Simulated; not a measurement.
# PdO4In2, HSE06: a self-consistent calculation at fixed positions

Program: an electronic-structure code (development build), plane waves with its own PAW datasets. The cell is a known structure type with other elements put in, at an estimated volume. It was generated, and needn't be a real material.

## Input

Lengths are in Å, energies in eV and positions fractional. Keys for the starting density, mixing and convergence are left out.

```yaml
crystal:
  lattice:
    - [0.0, 4.006683, 0.0]
    - [4.006683, 0.0, 0.0]
    - [2.003341, 2.003341, -6.115836]
  atoms:
    - { symbol: Pd, position: [0.0, 0.0, 0.0] }
    - { symbol: O, position: [0.5, 0.0, 0.0] }
    - { symbol: O, position: [0.0, 0.5, 0.0] }
    - { symbol: In, position: [0.3529, 0.3529, 0.2942] }
    - { symbol: In, position: [0.6471, 0.6471, 0.7058] }
    - { symbol: O, position: [0.75, 0.25, 0.5] }
    - { symbol: O, position: [0.25, 0.75, 0.5] }
kpoints:
  mp_grid: { grid: [3, 3, 2], shift: [0, 0, 0] }
magnetization:
  spin_polarized: false
scf:
  occupations: { method: fermi_dirac }
hamiltonian:
  pseudopotentials: { kind: paw }
  xc: hse06
basis:
  ecutwfc: 420
```

## Result

The hybrid ran on the mesh above. Its free energy and density were then corrected to a 5×5×3 mesh, by adding the change that a PBE run showed between the two meshes.

- Free energy: -20442.5695 eV per cell, -2920.3671 eV per atom (its zero depends on the PAW datasets)
- Valence electrons: 68
- k-points at the start of the run: 8
- Spin: not polarised

Electrons near each atom are the smooth valence density's integral over a sphere (radii in Å: Pd 1.40, O 0.95, In 1.40). The spheres may overlap, only waves up to 11 Å⁻¹ are summed, and the values aren't ionic charges.

| Atom | Electrons |
|---|---|
| Pd 1 | 17.59 |
| O 2 | 5.66 |
| O 3 | 5.66 |
| In 4 | 11.03 |
| In 5 | 11.03 |
| O 6 | 5.56 |
| O 7 | 5.56 |

Long-wave Fourier components of the smooth valence density, as its integral over the cell times exp(-iG·r), in electrons:

| h k l | d, Å | Re | Im |
|---|---|---|---|
| 0 0 1 | 6.116 | 9.72 | 0.00 |
| 0 1 0 | 3.808 | 2.82 | 0.00 |
| 1 0 0 | 3.808 | 2.82 | 0.00 |
| 0 1 1 | 3.808 | 2.82 | 0.00 |
| 1 0 1 | 3.808 | 2.82 | 0.00 |
| 0 0 2 | 3.058 | 16.9 | 0.00 |
| 0 1 2 | 2.858 | 24.4 | 0.00 |
| 0 1 -1 | 2.858 | 24.4 | 0.00 |
| 1 0 2 | 2.858 | 24.4 | 0.00 |
| 1 0 -1 | 2.858 | 24.4 | 0.00 |
| 1 -1 0 | 2.833 | 7.96 | 0.00 |
| 1 1 1 | 2.833 | 7.97 | 0.00 |
| 1 1 2 | 2.571 | 6.61 | 0.00 |
| 1 1 0 | 2.571 | 6.61 | 0.00 |

This state isn't known to be the ground state.
